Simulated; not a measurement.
# Er4In2Sn4, r2SCAN: a self-consistent calculation at fixed positions

Program: an electronic-structure code (development build), plane waves with its own PAW datasets. The cell is a known structure type with other elements put in, then strained and with its atoms displaced. It was generated, and needn't be a real material.

## Input

Lengths are in Å, energies in eV and positions fractional. Keys for the starting density, mixing and convergence are left out.

```yaml
crystal:
  lattice:
    - [7.415399, 7.3e-05, -1.3e-05]
    - [7.3e-05, 7.417548, 0.003428]
    - [-8.0e-06, 0.00198, 4.286137]
  atoms:
    - { symbol: Er, position: [0.169646, 0.674172, 0.518166] }
    - { symbol: Er, position: [0.325457, 0.180076, 0.48939] }
    - { symbol: Er, position: [0.82142, 0.311876, 0.49655] }
    - { symbol: Er, position: [0.68667, 0.822653, 0.496023] }
    - { symbol: In, position: [0.997749, 0.995576, 0.99746] }
    - { symbol: In, position: [0.498875, 0.499845, 0.998867] }
    - { symbol: Sn, position: [0.377862, 0.870566, 0.995076] }
    - { symbol: Sn, position: [0.112397, 0.375617, 0.986394] }
    - { symbol: Sn, position: [0.624547, 0.115463, 0.996209] }
    - { symbol: Sn, position: [0.879469, 0.615257, 0.999663] }
kpoints:
  mp_grid: { grid: [3, 3, 4], shift: [0.0, 0.0, 0.5] }
magnetization:
  spin_polarized: false
scf:
  occupations: { method: fermi_dirac, width: 0.0132 }
  lower_state_search: standard
hamiltonian:
  pseudopotentials: { kind: paw }
  xc: r2scan
basis:
  ecutwfc: 500
```

## Result

- Free energy: -83768.7536 eV per cell, -8376.8754 eV per atom (its zero depends on the PAW datasets)
- Energy extrapolated to zero smearing: -83768.7087 eV per cell
- Valence electrons: 170
- k-points at the start of the run: 18
- Spin: not polarised

Electrons near each atom are the smooth valence density's integral over a sphere (radii in Å: Er 1.40, In 1.40, Sn 1.40). The spheres may overlap, only waves up to 11 Å⁻¹ are summed, and the values aren't ionic charges.

| Atom | Electrons |
|---|---|
| Er 1 | 20.07 |
| Er 2 | 20.03 |
| Er 3 | 20.07 |
| Er 4 | 20.06 |
| In 5 | 11.53 |
| In 6 | 11.50 |
| Sn 7 | 12.60 |
| Sn 8 | 12.67 |
| Sn 9 | 12.63 |
| Sn 10 | 12.67 |

Long-wave Fourier components of the smooth valence density, as its integral over the cell times exp(-iG·r), in electrons:

| h k l | d, Å | Re | Im |
|---|---|---|---|
| 0 1 0 | 7.418 | 0.27 | -0.31 |
| 1 0 0 | 7.415 | 2.23 | 1.88 |
| 1 1 0 | 5.244 | -16.7 | 2.68 |
| 1 -1 0 | 5.244 | -17.3 | 1.00 |
| 0 0 1 | 4.286 | -8.67 | 1.73 |
| 0 1 1 | 3.713 | -2.85 | -0.27 |
| 1 0 -1 | 3.711 | -2.58 | -2.28 |
| 1 0 1 | 3.711 | 1.32 | 1.24 |
| 0 1 -1 | 3.710 | 1.41 | 2.77 |
| 0 2 0 | 3.709 | -21.9 | -0.86 |
| 2 0 0 | 3.708 | -19.6 | 1.02 |
| 1 1 1 | 3.320 | 8.66 | -1.71 |
| 1 -1 -1 | 3.320 | 9.60 | 3.57 |
| 1 1 -1 | 3.318 | 11.8 | -4.87 |

This state isn't known to be the ground state.
